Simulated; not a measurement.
# Mo4Se4As4Ga, PBE: a self-consistent calculation at fixed positions

Program: an electronic-structure code (development build), plane waves with its own PAW datasets. The cell is a known structure type with other elements put in, then strained and with its atoms displaced. It was generated, and needn't be a real material.

## Input

Lengths are in Å, energies in eV and positions fractional. Keys for the starting density, mixing and convergence are left out.

```yaml
crystal:
  lattice:
    - [-0.05585, 5.193409, 5.621355]
    - [5.104661, 0.257961, 5.307545]
    - [5.205679, 4.980616, 0.156943]
  atoms:
    - { symbol: Mo, position: [0.402589, 0.414483, 0.388139] }
    - { symbol: Mo, position: [0.804947, 0.398399, 0.400659] }
    - { symbol: Mo, position: [0.402607, 0.394125, 0.788661] }
    - { symbol: Mo, position: [0.39175, 0.805127, 0.394774] }
    - { symbol: Se, position: [0.627233, 0.640516, 0.632407] }
    - { symbol: Se, position: [0.096123, 0.641452, 0.628815] }
    - { symbol: Se, position: [0.63387, 0.646979, 0.077545] }
    - { symbol: Se, position: [0.639622, 0.098502, 0.614675] }
    - { symbol: As, position: [0.12862, 0.146831, 0.127344] }
    - { symbol: As, position: [0.578109, 0.147944, 0.13916] }
    - { symbol: As, position: [0.144267, 0.130909, 0.585854] }
    - { symbol: As, position: [0.133203, 0.586972, 0.143557] }
    - { symbol: Ga, position: [0.994779, 0.99696, 0.006042] }
kpoints:
  mp_grid: { grid: [3, 3, 3], shift: [0.0, 0.5, 0.5] }
magnetization:
  spin_polarized: false
scf:
  occupations: { method: fermi_dirac, width: 0.011 }
  lower_state_search: "off"
hamiltonian:
  pseudopotentials: { kind: paw }
  xc: pbe
basis:
  ecutwfc: 420
```

## Result

- Free energy: -64910.3826 eV per cell, -4993.1064 eV per atom (its zero depends on the PAW datasets)
- Energy extrapolated to zero smearing: -64910.3812 eV per cell
- Valence electrons: 193
- k-points at the start of the run: 14
- Spin: not polarised

Electrons near each atom are the smooth valence density's integral over a sphere (radii in Å: Mo 1.40, Se 1.40, As 1.40, Ga 1.40). The spheres may overlap, only waves up to 11 Å⁻¹ are summed, and the values aren't ionic charges.

| Atom | Electrons |
|---|---|
| Mo 1 | 12.79 |
| Mo 2 | 12.66 |
| Mo 3 | 12.74 |
| Mo 4 | 12.75 |
| Se 5 | 15.15 |
| Se 6 | 15.21 |
| Se 7 | 15.14 |
| Se 8 | 15.29 |
| As 9 | 14.03 |
| As 10 | 14.00 |
| As 11 | 14.01 |
| As 12 | 14.03 |
| Ga 13 | 12.14 |

Long-wave Fourier components of the smooth valence density, as its integral over the cell times exp(-iG·r), in electrons:

| h k l | d, Å | Re | Im |
|---|---|---|---|
| 1 0 0 | 6.181 | -15.4 | -9.63 |
| 1 1 1 | 6.104 | -15.1 | 6.39 |
| 0 0 1 | 5.854 | -16.3 | -10.5 |
| 0 1 0 | 5.707 | -14.5 | -7.83 |
| 1 1 0 | 5.367 | 11.5 | 0.43 |
| 0 1 1 | 5.181 | 8.12 | -0.04 |
| 1 0 1 | 4.943 | 10.0 | -0.20 |
| 2 1 1 | 3.813 | 15.0 | 1.52 |
| 1 0 -1 | 3.785 | 16.4 | 1.63 |
| 1 2 1 | 3.672 | 16.1 | 0.17 |
| 1 1 2 | 3.596 | 15.8 | -3.00 |
| 1 -1 0 | 3.557 | 14.7 | 0.47 |
| 0 1 -1 | 3.481 | 15.0 | -0.49 |
| 2 1 0 | 3.313 | 16.2 | -9.43 |

This state isn't known to be the ground state.
